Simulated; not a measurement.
# Si8Mo2Au2, r2SCAN: a self-consistent calculation at fixed positions

Program: an electronic-structure code (development build), plane waves with its own PAW datasets. The cell is a known structure type with other elements put in, then strained and with its atoms displaced. It was generated, and needn't be a real material.

## Input

Lengths are in Å, energies in eV and positions fractional. Keys for the starting density, mixing and convergence are left out.

```yaml
crystal:
  lattice:
    - [4.10542, 5.348963, 0.006924]
    - [4.110723, -5.35307, 0.081767]
    - [-0.044707, 0.029223, -4.196426]
  atoms:
    - { symbol: Si, position: [0.376644, 0.385331, 0.500371] }
    - { symbol: Si, position: [0.622058, 0.625186, 0.494419] }
    - { symbol: Mo, position: [0.174461, 0.167851, 0.987719] }
    - { symbol: Mo, position: [0.825361, 0.830038, 0.976929] }
    - { symbol: Si, position: [0.086725, 0.899679, 0.499236] }
    - { symbol: Si, position: [0.906132, 0.092629, 0.486629] }
    - { symbol: Si, position: [0.388277, 0.081453, 0.488761] }
    - { symbol: Si, position: [0.60995, 0.921871, 0.498612] }
    - { symbol: Si, position: [0.079906, 0.385367, 0.497134] }
    - { symbol: Si, position: [0.92766, 0.605623, 0.504839] }
    - { symbol: Au, position: [0.306449, 0.709147, 0.007824] }
    - { symbol: Au, position: [0.70319, 0.299356, 0.989606] }
kpoints:
  mp_grid: { grid: [3, 3, 4], shift: [0.5, 0.0, 0.5] }
magnetization:
  spin_polarized: false
scf:
  occupations: { method: fermi_dirac, width: 0.0722 }
  lower_state_search: "off"
hamiltonian:
  pseudopotentials: { kind: paw }
  xc: r2scan
basis:
  ecutwfc: 500
```

## Result

- Free energy: -41361.3400 eV per cell, -3446.7783 eV per atom (its zero depends on the PAW datasets)
- Energy extrapolated to zero smearing: -41361.2857 eV per cell
- Valence electrons: 98
- k-points at the start of the run: 18
- Spin: not polarised

Electrons near each atom are the smooth valence density's integral over a sphere (radii in Å: Si 1.40, Mo 1.40, Au 1.40). The spheres may overlap, only waves up to 11 Å⁻¹ are summed, and the values aren't ionic charges.

| Atom | Electrons |
|---|---|
| Si 1 | 4.42 |
| Si 2 | 4.40 |
| Mo 3 | 12.70 |
| Mo 4 | 12.72 |
| Si 5 | 4.59 |
| Si 6 | 4.61 |
| Si 7 | 4.28 |
| Si 8 | 4.39 |
| Si 9 | 4.46 |
| Si 10 | 4.36 |
| Au 11 | 17.77 |
| Au 12 | 17.76 |

Long-wave Fourier components of the smooth valence density, as its integral over the cell times exp(-iG·r), in electrons:

| h k l | d, Å | Re | Im |
|---|---|---|---|
| 0 1 0 | 6.519 | 3.64 | 0.41 |
| 1 0 0 | 6.514 | 1.83 | 0.28 |
| 1 -1 0 | 5.351 | -0.29 | 0.24 |
| 0 0 1 | 4.195 | 32.5 | 2.13 |
| 1 1 0 | 4.107 | 14.2 | -1.53 |
| 0 1 -1 | 3.570 | -0.20 | -0.52 |
| 1 0 -1 | 3.541 | 0.78 | -0.70 |
| 1 0 1 | 3.514 | -3.22 | 1.15 |
| 0 1 1 | 3.488 | 1.32 | 0.82 |
| 1 -1 1 | 3.324 | -5.13 | 1.47 |
| 1 -1 -1 | 3.279 | -6.92 | -1.85 |
| 1 -2 0 | 3.273 | 25.3 | 0.28 |
| 2 -1 0 | 3.271 | 24.3 | -0.85 |
| 0 2 0 | 3.259 | -26.8 | 1.07 |

This state isn't known to be the ground state.
